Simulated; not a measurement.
# Sr2I4H8, a composed functional: a self-consistent calculation at fixed positions

Program: an electronic-structure code (development build), plane waves with its own PAW datasets. The cell is a known structure type with other elements put in, then strained and with its atoms displaced. It was generated, and needn't be a real material.

## Input

Lengths are in Å, energies in eV and positions fractional. Keys for the starting density, mixing and convergence are left out.

```yaml
crystal:
  lattice:
    - [-0.183444, 6.804568, 0.257446]
    - [7.105209, -0.183444, 0.052244]
    - [3.4086, 3.052928, -6.510007]
  atoms:
    - { symbol: Sr, position: [0.007387, 0.005719, 0.001613] }
    - { symbol: Sr, position: [0.743876, 0.24302, 0.508555] }
    - { symbol: I, position: [0.239968, 0.24113, 0.523427] }
    - { symbol: I, position: [0.993483, 0.491839, 0.018266] }
    - { symbol: I, position: [0.515307, 0.016963, 0.974354] }
    - { symbol: I, position: [0.770754, 0.765445, 0.481179] }
    - { symbol: H, position: [0.86004, 0.702359, 0.60146] }
    - { symbol: H, position: [0.456995, 0.789376, 0.091559] }
    - { symbol: H, position: [0.550361, 0.701908, 0.592043] }
    - { symbol: H, position: [0.452451, 0.114217, 0.095217] }
    - { symbol: H, position: [0.887749, 0.540566, 0.902709] }
    - { symbol: H, position: [0.297275, 0.133471, 0.400511] }
    - { symbol: H, position: [0.216597, 0.560903, 0.903653] }
    - { symbol: H, position: [0.302682, 0.463742, 0.404152] }
kpoints:
  mp_grid: { grid: [3, 3, 3], shift: [0.5, 0.5, 0.5] }
magnetization:
  spin_polarized: false
scf:
  occupations: { method: cold, width: 0.1229 }
  lower_state_search: "off"
hamiltonian:
  pseudopotentials: { kind: paw }
  xc: { exchange: { slater: 0.17, rpw86: 0.83 }, correlation: lyp }
basis:
  ecutwfc: 420
```

## Result

- Free energy: -37259.8182 eV per cell, -2661.4156 eV per atom (its zero depends on the PAW datasets)
- Energy extrapolated to zero smearing: -37259.8125 eV per cell
- Valence electrons: 96
- k-points at the start of the run: 14
- Spin: not polarised

Electrons near each atom are the smooth valence density's integral over a sphere (radii in Å: Sr 1.40, I 1.40, H 0.66). The spheres may overlap, only waves up to 11 Å⁻¹ are summed, and the values aren't ionic charges.

| Atom | Electrons |
|---|---|
| Sr 1 | 8.11 |
| Sr 2 | 8.11 |
| I 3 | 15.62 |
| I 4 | 15.73 |
| I 5 | 15.67 |
| I 6 | 15.81 |
| H 7 | 1.08 |
| H 8 | 0.84 |
| H 9 | 0.89 |
| H 10 | 0.90 |
| H 11 | 0.99 |
| H 12 | 0.84 |
| H 13 | 0.87 |
| H 14 | 0.86 |

Long-wave Fourier components of the smooth valence density, as its integral over the cell times exp(-iG·r), in electrons:

| h k l | d, Å | Re | Im |
|---|---|---|---|
| 0 0 1 | 6.650 | 0.02 | 1.51 |
| 0 1 0 | 6.309 | 8.91 | -8.97 |
| 1 0 0 | 6.240 | 8.72 | 7.84 |
| 0 1 1 | 6.214 | 8.02 | 7.62 |
| 1 0 1 | 5.862 | 6.89 | -8.55 |
| 1 -1 0 | 5.040 | 0.02 | -0.37 |
| 1 1 1 | 4.777 | -0.02 | -1.81 |
| 1 -1 -1 | 4.105 | -39.3 | 0.88 |
| 1 1 0 | 4.008 | -38.5 | 2.59 |
| 1 -1 1 | 3.934 | -38.8 | -0.36 |
| 1 0 -1 | 3.849 | 2.44 | -2.29 |
| 0 1 -1 | 3.791 | 1.24 | 1.87 |
| 1 1 2 | 3.763 | -37.8 | 1.52 |
| 0 1 2 | 3.729 | 2.01 | -2.34 |

This state isn't known to be the ground state.
